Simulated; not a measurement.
# TlHgN3O6PbCl3Cs, a composed functional: a self-consistent calculation at fixed positions

Program: an electronic-structure code (development build), plane waves with its own PAW datasets. The cell is a stack of two films. It was generated, and needn't be a real material.

## Input

Lengths are in Å, energies in eV and positions fractional. Keys for the starting density, mixing and convergence are left out.

```yaml
crystal:
  lattice:
    - [5.3334, 0.002135, -0.06299]
    - [0.002135, 5.801632, 0.037433]
    - [-0.134485, 0.079919, 11.852273]
  atoms:
    - { symbol: Tl, position: [0.421918, 0.487059, 0.164566] }
    - { symbol: Hg, position: [0.927916, 0.978636, 0.375652] }
    - { symbol: "N", position: [0.402699, 0.999885, 0.393651] }
    - { symbol: "N", position: [0.934851, 0.484375, 0.375248] }
    - { symbol: "N", position: [0.922799, 0.028037, 0.146646] }
    - { symbol: O, position: [0.402513, 0.773493, 0.381473] }
    - { symbol: O, position: [0.429422, 0.263715, 0.384201] }
    - { symbol: O, position: [0.925105, 0.504459, 0.256146] }
    - { symbol: O, position: [0.941429, 0.519093, 0.062974] }
    - { symbol: O, position: [0.643934, 0.029726, 0.157522] }
    - { symbol: O, position: [0.163471, 0.998245, 0.163292] }
    - { symbol: Pb, position: [0.636197, 0.223068, 0.827826] }
    - { symbol: Cl, position: [0.674958, 0.730762, 0.818345] }
    - { symbol: Cl, position: [0.686634, 0.207053, 0.576003] }
    - { symbol: Cl, position: [0.1903, 0.248669, 0.824246] }
    - { symbol: Cs, position: [0.183338, 0.734166, 0.57444] }
kpoints:
  mp_grid: { grid: [4, 3, 2], shift: [0.5, 0.5, 0.5] }
magnetization:
  spin_polarized: false
scf:
  occupations: { method: fermi_dirac }
  lower_state_search: "off"
hamiltonian:
  pseudopotentials: { kind: paw }
  xc: { exchange: { rpbe: 0.83, b88: 0.17 }, correlation: lyp }
basis:
  ecutwfc: 420
```

## Result

- Free energy: -50667.2457 eV per cell, -3166.7029 eV per atom (its zero depends on the PAW datasets)
- Energy extrapolated to zero smearing: -50666.9659 eV per cell
- Valence electrons: 128
- k-points at the start of the run: 12
- Spin: not polarised

Electrons near each atom are the smooth valence density's integral over a sphere (radii in Å: Tl 1.40, Hg 1.40, N 1.02, O 0.95, Pb 1.40, Cl 1.28, Cs 1.40). The spheres may overlap, only waves up to 11 Å⁻¹ are summed, and the values aren't ionic charges.

| Atom | Electrons |
|---|---|
| Tl 1 | 11.07 |
| Hg 2 | 18.50 |
| N 3 | 5.08 |
| N 4 | 4.61 |
| N 5 | 5.09 |
| O 6 | 5.73 |
| O 7 | 5.38 |
| O 8 | 5.54 |
| O 9 | 5.23 |
| O 10 | 5.42 |
| O 11 | 5.68 |
| Pb 12 | 11.87 |
| Cl 13 | 6.16 |
| Cl 14 | 6.16 |
| Cl 15 | 6.28 |
| Cs 16 | 6.73 |

Long-wave Fourier components of the smooth valence density, as its integral over the cell times exp(-iG·r), in electrons:

| h k l | d, Å | Re | Im |
|---|---|---|---|
| 0 0 1 | 11.849 | -10.1 | -29.7 |
| 0 0 2 | 5.925 | -16.6 | 18.7 |
| 0 1 0 | 5.801 | 13.1 | -10.4 |
| 1 0 0 | 5.332 | 3.20 | 10.3 |
| 0 1 1 | 5.238 | -5.70 | -13.6 |
| 0 1 -1 | 5.183 | -23.2 | -1.36 |
| 1 0 -1 | 4.905 | -0.07 | 16.6 |
| 1 0 1 | 4.821 | -10.7 | -9.40 |
| 0 1 2 | 4.173 | 6.11 | 20.3 |
| 0 1 -2 | 4.118 | -3.23 | -8.02 |
| 1 0 -2 | 4.010 | 11.7 | -5.48 |
| 0 0 3 | 3.950 | -18.8 | -21.4 |
| 1 1 0 | 3.928 | 13.5 | 15.1 |
| 1 -1 0 | 3.924 | -0.66 | -2.83 |

This state isn't known to be the ground state.
